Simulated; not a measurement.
# Ir2YbRh2, a composed functional: a self-consistent calculation at fixed positions

Program: an electronic-structure code (development build), plane waves with its own PAW datasets. The cell is a known structure type with other elements put in, at an estimated volume. It was generated, and needn't be a real material.

## Input

Lengths are in Å, energies in eV and positions fractional. Keys for the starting density, mixing and convergence are left out.

```yaml
crystal:
  lattice:
    - [0.0, 3.931858, 0.0]
    - [3.931858, 0.0, 0.0]
    - [1.965929, 1.965929, -4.871264]
  atoms:
    - { symbol: Ir, position: [0.375, 0.375, 0.25] }
    - { symbol: Ir, position: [0.625, 0.625, 0.75] }
    - { symbol: Yb, position: [0.0, 0.0, 0.0] }
    - { symbol: Rh, position: [0.75, 0.25, 0.5] }
    - { symbol: Rh, position: [0.25, 0.75, 0.5] }
kpoints:
  mp_grid: { grid: [3, 3, 2], shift: [0, 0, 0] }
magnetization:
  spin_polarized: false
scf:
  occupations: { method: methfessel_paxton, width: 0.0216 }
hamiltonian:
  pseudopotentials: { kind: paw }
  xc:
    exchange: pbe
    correlation: pbe
    exx: [{ coeff: 0.267, omega: 0.72 }, { coeff: 0.043 }]
basis:
  ecutwfc: 420
```

## Result

The hybrid ran on the mesh above. Its free energy and density were then corrected to a 5×5×4 mesh, by adding the change that a PBE run showed between the two meshes.

- Free energy: -50473.5981 eV per cell, -10094.7196 eV per atom (its zero depends on the PAW datasets)
- Valence electrons: 92
- k-points at the start of the run: 8
- Spin: not polarised

Electrons near each atom are the smooth valence density's integral over a sphere (radii in Å: Ir 1.40, Yb 1.40, Rh 1.40). The spheres may overlap, only waves up to 11 Å⁻¹ are summed, and the values aren't ionic charges.

| Atom | Electrons |
|---|---|
| Ir 1 | 16.84 |
| Ir 2 | 16.84 |
| Yb 3 | 22.28 |
| Rh 4 | 17.30 |
| Rh 5 | 17.30 |

Long-wave Fourier components of the smooth valence density, as its integral over the cell times exp(-iG·r), in electrons:

| h k l | d, Å | Re | Im |
|---|---|---|---|
| 0 0 1 | 4.871 | -7.78 | 0.00 |
| 0 1 0 | 3.646 | 1.73 | 0.00 |
| 0 1 1 | 3.646 | 1.73 | 0.00 |
| 1 0 0 | 3.646 | 1.73 | 0.00 |
| 1 0 1 | 3.646 | 1.73 | 0.00 |
| 1 1 1 | 2.780 | 14.0 | 0.00 |
| 1 -1 0 | 2.780 | 14.0 | 0.00 |
| 0 1 2 | 2.504 | 26.1 | 0.00 |
| 0 1 -1 | 2.504 | 26.1 | 0.00 |
| 1 0 2 | 2.504 | 26.1 | 0.00 |
| 1 0 -1 | 2.504 | 26.1 | 0.00 |
| 0 0 2 | 2.436 | 16.2 | 0.00 |
| 1 1 0 | 2.415 | 31.4 | 0.00 |
| 1 1 2 | 2.415 | 31.4 | 0.00 |

This state isn't known to be the ground state.
